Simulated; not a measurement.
# Er4Ge4Ti4, r2SCAN: a self-consistent calculation at fixed positions

Program: an electronic-structure code (development build), plane waves with its own PAW datasets. The cell is a slab in vacuum. It was generated, and needn't be a real material.

## Input

Lengths are in Å, energies in eV and positions fractional. Keys for the starting density, mixing and convergence are left out.

```yaml
crystal:
  lattice:
    - [3.813559, 0.0, 0.0]
    - [-0.028851, 7.376847, 0.0]
    - [0.0, 0.0, 23.09558488]
  atoms:
    - { symbol: Er, position: [0.247233, 0.648908, 0.37926169] }
    - { symbol: Er, position: [0.206677, 0.648993, 0.54645316] }
    - { symbol: Er, position: [0.754044, 0.322533, 0.45630894] }
    - { symbol: Er, position: [0.721243, 0.343008, 0.63196429] }
    - { symbol: Ge, position: [0.224647, 0.256802, 0.36803571] }
    - { symbol: Ge, position: [0.218522, 0.260785, 0.54415919] }
    - { symbol: Ge, position: [0.760321, 0.748903, 0.4550167] }
    - { symbol: Ge, position: [0.745538, 0.739857, 0.624177] }
    - { symbol: Ti, position: [0.213538, 0.992964, 0.45779685] }
    - { symbol: Ti, position: [0.192917, 0.999434, 0.63049594] }
    - { symbol: Ti, position: [0.776813, 0.986087, 0.37580494] }
    - { symbol: Ti, position: [0.706787, 0.997975, 0.53966308] }
kpoints:
  mp_grid: { grid: [5, 3, 1], shift: [0.5, 0.5, 0.0] }
magnetization:
  spin_polarized: false
scf:
  occupations: { method: cold, width: 0.2579 }
  lower_state_search: "off"
hamiltonian:
  pseudopotentials: { kind: paw }
  xc: r2scan
efield:
  axis: 3
  dipole_correction: true
  amplitude: 0.007
basis:
  ecutwfc: 500
```

## Result

- Free energy: -75615.9112 eV per cell, -6301.3259 eV per atom (its zero depends on the PAW datasets)
- Energy extrapolated to zero smearing: -75615.7486 eV per cell
- Valence electrons: 192
- k-points at the start of the run: 8
- Spin: not polarised

Electrons near each atom are the smooth valence density's integral over a sphere (radii in Å: Er 1.40, Ge 1.40, Ti 1.40). The spheres may overlap, only waves up to 11 Å⁻¹ are summed, and the values aren't ionic charges.

| Atom | Electrons |
|---|---|
| Er 1 | 20.13 |
| Er 2 | 20.15 |
| Er 3 | 20.15 |
| Er 4 | 20.00 |
| Ge 5 | 13.02 |
| Ge 6 | 13.35 |
| Ge 7 | 13.50 |
| Ge 8 | 13.19 |
| Ti 9 | 11.16 |
| Ti 10 | 10.73 |
| Ti 11 | 10.91 |
| Ti 12 | 11.03 |

Long-wave Fourier components of the smooth valence density, as the integral over the cell of the density times exp(-iG·r), in electrons:

| h k l | d, Å | Re | Im |
|---|---|---|---|
| 0 0 1 | 23.096 | -158 | 1.04 |
| 0 0 2 | 11.548 | 76.6 | -0.17 |
| 0 0 3 | 7.699 | 4.69 | -2.42 |
| 0 1 0 | 7.377 | -2.70 | -0.85 |
| 0 1 1 | 7.027 | 4.75 | -1.52 |
| 0 1 -1 | 7.027 | -0.93 | 0.92 |
| 0 1 2 | 6.217 | -2.97 | 4.20 |
| 0 1 -2 | 6.217 | 3.36 | 0.15 |
| 0 0 4 | 5.774 | -45.5 | 4.48 |
| 0 1 3 | 5.326 | -2.61 | -4.06 |
| 0 1 -3 | 5.326 | -2.81 | 0.60 |
| 0 0 5 | 4.619 | 36.9 | -3.77 |
| 0 1 4 | 4.547 | 9.44 | 0.20 |
| 0 1 -4 | 4.547 | -0.66 | -4.73 |

This state isn't known to be the ground state. Spin polarisation was switched off, and a magnetic state may lie much lower.
